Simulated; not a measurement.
# Mo2Be6, LDA with spin-orbit coupling: a self-consistent calculation at fixed positions

Program: an electronic-structure code (development build), plane waves with its own PAW datasets. The cell is a known structure type with other elements put in, at an estimated volume. It was generated, and needn't be a real material.

## Input

Lengths are in Å, energies in eV and positions fractional. Keys for the starting density, mixing and convergence are left out.

```yaml
crystal:
  lattice:
    - [2.035283, 3.525212, 0.0]
    - [-2.035283, 3.525212, 0.0]
    - [0.0, 0.0, 3.888118]
  atoms:
    - { symbol: Mo, position: [0.3333, 0.3334, 0.25], spin: 2, spin_axis: [0.0, 0.0, 1.0] }
    - { symbol: Mo, position: [0.6666, 0.6667, 0.75], spin: 2, spin_axis: [0.0, 0.0, 1.0] }
    - { symbol: Be, position: [0.833, 0.833, 0.25] }
    - { symbol: Be, position: [0.167, 0.666, 0.75] }
    - { symbol: Be, position: [0.334, 0.833, 0.25] }
    - { symbol: Be, position: [0.167, 0.167, 0.75] }
    - { symbol: Be, position: [0.833, 0.334, 0.25] }
    - { symbol: Be, position: [0.666, 0.167, 0.75] }
kpoints:
  mp_grid: { grid: [5, 5, 5], shift: [0.0, 0.0, 0.5] }
magnetization:
  noncollinear: true
  spin_orbit: true
scf:
  occupations: { method: methfessel_paxton, width: 0.124 }
hamiltonian:
  pseudopotentials: { kind: paw_fr }
  xc: lda
basis:
  ecutwfc: 420
```

## Result

- Free energy: -10210.2987 eV per cell, -1276.2873 eV per atom (its zero depends on the PAW datasets)
- Energy extrapolated to zero smearing: -10210.2992 eV per cell
- Valence electrons: 40
- k-points at the start of the run: 45
- Spin: spinor wavefunctions, with every site's spin moment under 0.01 μB

Electrons near each atom are the smooth valence density's integral over a sphere (radii in Å: Mo 1.40, Be 1.31). The spheres may overlap, only waves up to 11 Å⁻¹ are summed, and the values aren't ionic charges.

| Atom | Electrons |
|---|---|
| Mo 1 | 14.20 |
| Mo 2 | 14.20 |
| Be 3 | 3.89 |
| Be 4 | 3.89 |
| Be 5 | 3.89 |
| Be 6 | 3.89 |
| Be 7 | 3.89 |
| Be 8 | 3.89 |

Long-wave Fourier components of the smooth valence density, as its integral over the cell times exp(-iG·r), in electrons:

| h k l | d, Å | Re | Im |
|---|---|---|---|
| 0 1 0 | 3.525 | -8.23 | 0.00 |
| 1 0 0 | 3.525 | -8.23 | 0.00 |
| 1 1 0 | 3.525 | -8.22 | 0.00 |
| 0 1 1 | 2.612 | -10.7 | 0.00 |
| 0 1 -1 | 2.612 | 10.7 | 0.00 |
| 1 0 1 | 2.612 | -10.7 | 0.00 |
| 1 0 -1 | 2.612 | 10.7 | 0.00 |
| 1 1 1 | 2.612 | 10.7 | 0.00 |
| 1 1 -1 | 2.612 | -10.7 | 0.00 |
| 1 -1 0 | 2.035 | 8.51 | 0.01 |
| 1 2 0 | 2.035 | 8.51 | 0.00 |
| 2 1 0 | 2.035 | 8.51 | 0.00 |
| 0 0 2 | 1.944 | -9.09 | 0.00 |
| 0 2 0 | 1.763 | -3.37 | 0.00 |

This state isn't known to be the ground state.
